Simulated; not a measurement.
# As4Th2, a composed functional: a self-consistent calculation at fixed positions

Program: an electronic-structure code (development build), plane waves with its own PAW datasets. The cell is disordered. It was generated, and needn't be a real material.

## Input

Lengths are in Å, energies in eV and positions fractional. Keys for the starting density, mixing and convergence are left out.

```yaml
crystal:
  lattice:
    - [5.925375, -0.485338, 0.093036]
    - [-1.128911, 4.75205, -0.838782]
    - [-0.31956, -0.580132, 5.661928]
  atoms:
    - { symbol: As, position: [0.284797, 0.474796, 0.772236] }
    - { symbol: As, position: [0.060262, 0.911387, 0.791751] }
    - { symbol: As, position: [0.968441, 0.43505, 0.457691] }
    - { symbol: As, position: [0.023869, 0.779716, 0.190441] }
    - { symbol: Th, position: [0.614125, 0.849966, 0.489574] }
    - { symbol: Th, position: [0.554211, 0.211848, 0.057822] }
kpoints:
  mp_grid: { grid: [3, 4, 4], shift: [0.5, 0.5, 0.5] }
magnetization:
  spin_polarized: false
scf:
  occupations: { method: gaussian, width: 0.0278 }
  lower_state_search: "off"
hamiltonian:
  pseudopotentials: { kind: paw }
  xc: { exchange: r2scan, correlation: pbesol }
basis:
  ecutwfc: 500
```

## Result

- Free energy: -46001.6296 eV per cell, -7666.9383 eV per atom (its zero depends on the PAW datasets)
- Energy extrapolated to zero smearing: -46001.6270 eV per cell
- Valence electrons: 84
- k-points at the start of the run: 24
- Spin: not polarised

Electrons near each atom are the smooth valence density's integral over a sphere (radii in Å: As 1.40, Th 1.40). The spheres may overlap, only waves up to 11 Å⁻¹ are summed, and the values aren't ionic charges.

| Atom | Electrons |
|---|---|
| As 1 | 14.11 |
| As 2 | 14.20 |
| As 3 | 14.26 |
| As 4 | 14.12 |
| Th 5 | 8.59 |
| Th 6 | 8.58 |

Long-wave Fourier components of the smooth valence density, as its integral over the cell times exp(-iG·r), in electrons:

| h k l | d, Å | Re | Im |
|---|---|---|---|
| 1 0 0 | 5.617 | 21.2 | -8.80 |
| 0 0 1 | 5.476 | -3.14 | 6.55 |
| 0 1 0 | 4.531 | -5.04 | 10.7 |
| 1 -1 0 | 4.275 | -2.61 | -7.00 |
| 1 0 -1 | 4.178 | -21.2 | -4.36 |
| 0 1 -1 | 4.090 | 6.34 | 1.42 |
| 1 0 1 | 3.706 | 10.0 | -11.1 |
| 1 -1 1 | 3.687 | -3.00 | -2.69 |
| 1 -1 -1 | 3.122 | 21.0 | -26.6 |
| 0 1 1 | 3.096 | 12.7 | 0.75 |
| 1 1 0 | 3.070 | 2.25 | 18.8 |
| 1 1 -1 | 3.023 | 18.9 | 5.98 |
| 2 -1 0 | 2.838 | -0.07 | -24.5 |
| 2 0 0 | 2.808 | 19.2 | -6.91 |

This state isn't known to be the ground state.
